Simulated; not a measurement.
# Cs2Br6Lu, PBE: a self-consistent calculation at fixed positions

Program: an electronic-structure code (development build), plane waves with its own PAW datasets. The cell is a known structure type with other elements put in, then strained and with its atoms displaced. It was generated, and needn't be a real material.

## Input

Lengths are in Å, energies in eV and positions fractional. Keys for the starting density, mixing and convergence are left out.

```yaml
crystal:
  lattice:
    - [0.065185, 5.423418, 5.117555]
    - [5.575532, -0.159175, 5.341915]
    - [5.485612, 5.557858, -0.069255]
  atoms:
    - { symbol: Cs, position: [0.251031, 0.282913, 0.241622] }
    - { symbol: Cs, position: [0.76403, 0.76014, 0.743569] }
    - { symbol: Br, position: [0.741359, 0.226943, 0.256893] }
    - { symbol: Br, position: [0.232848, 0.763293, 0.26486] }
    - { symbol: Br, position: [0.24131, 0.758835, 0.756223] }
    - { symbol: Br, position: [0.766087, 0.240798, 0.756119] }
    - { symbol: Br, position: [0.263354, 0.252317, 0.74379] }
    - { symbol: Br, position: [0.757169, 0.752578, 0.252491] }
    - { symbol: Lu, position: [0.991977, 0.998506, 0.006218] }
kpoints:
  mp_grid: { grid: [3, 3, 3], shift: [0.0, 0.5, 0.5] }
magnetization:
  spin_polarized: false
scf:
  occupations: { method: cold, width: 0.1297 }
  lower_state_search: "off"
hamiltonian:
  pseudopotentials: { kind: paw }
  xc: pbe
basis:
  ecutwfc: 420
```

## Result

- Free energy: -42787.0740 eV per cell, -4754.1193 eV per atom (its zero depends on the PAW datasets)
- Energy extrapolated to zero smearing: -42787.0837 eV per cell
- Valence electrons: 85
- k-points at the start of the run: 14
- Spin: not polarised

Electrons near each atom are the smooth valence density's integral over a sphere (radii in Å: Cs 1.40, Br 1.40, Lu 1.40). The spheres may overlap, only waves up to 11 Å⁻¹ are summed, and the values aren't ionic charges.

| Atom | Electrons |
|---|---|
| Cs 1 | 6.69 |
| Cs 2 | 6.68 |
| Br 3 | 6.11 |
| Br 4 | 6.05 |
| Br 5 | 6.09 |
| Br 6 | 6.09 |
| Br 7 | 6.02 |
| Br 8 | 6.11 |
| Lu 9 | 22.99 |

Long-wave Fourier components of the smooth valence density, as its integral over the cell times exp(-iG·r), in electrons:

| h k l | d, Å | Re | Im |
|---|---|---|---|
| 0 1 0 | 6.465 | 23.5 | 0.40 |
| 0 0 1 | 6.322 | 21.8 | -0.86 |
| 1 1 1 | 6.216 | 23.9 | 0.47 |
| 1 0 0 | 6.112 | 23.7 | 1.11 |
| 1 0 1 | 5.564 | 20.3 | 0.51 |
| 0 1 1 | 5.496 | 20.2 | -0.48 |
| 1 1 0 | 5.257 | 20.3 | 5.28 |
| 0 1 -1 | 3.929 | 20.0 | -0.20 |
| 1 -1 0 | 3.917 | 20.2 | 0.98 |
| 1 1 2 | 3.904 | 20.2 | -0.59 |
| 1 2 1 | 3.855 | 19.9 | -2.66 |
| 1 0 -1 | 3.746 | 19.6 | 1.31 |
| 2 1 1 | 3.722 | 19.5 | 2.34 |
| 1 -1 1 | 3.399 | 18.8 | 0.18 |

This state isn't known to be the ground state.
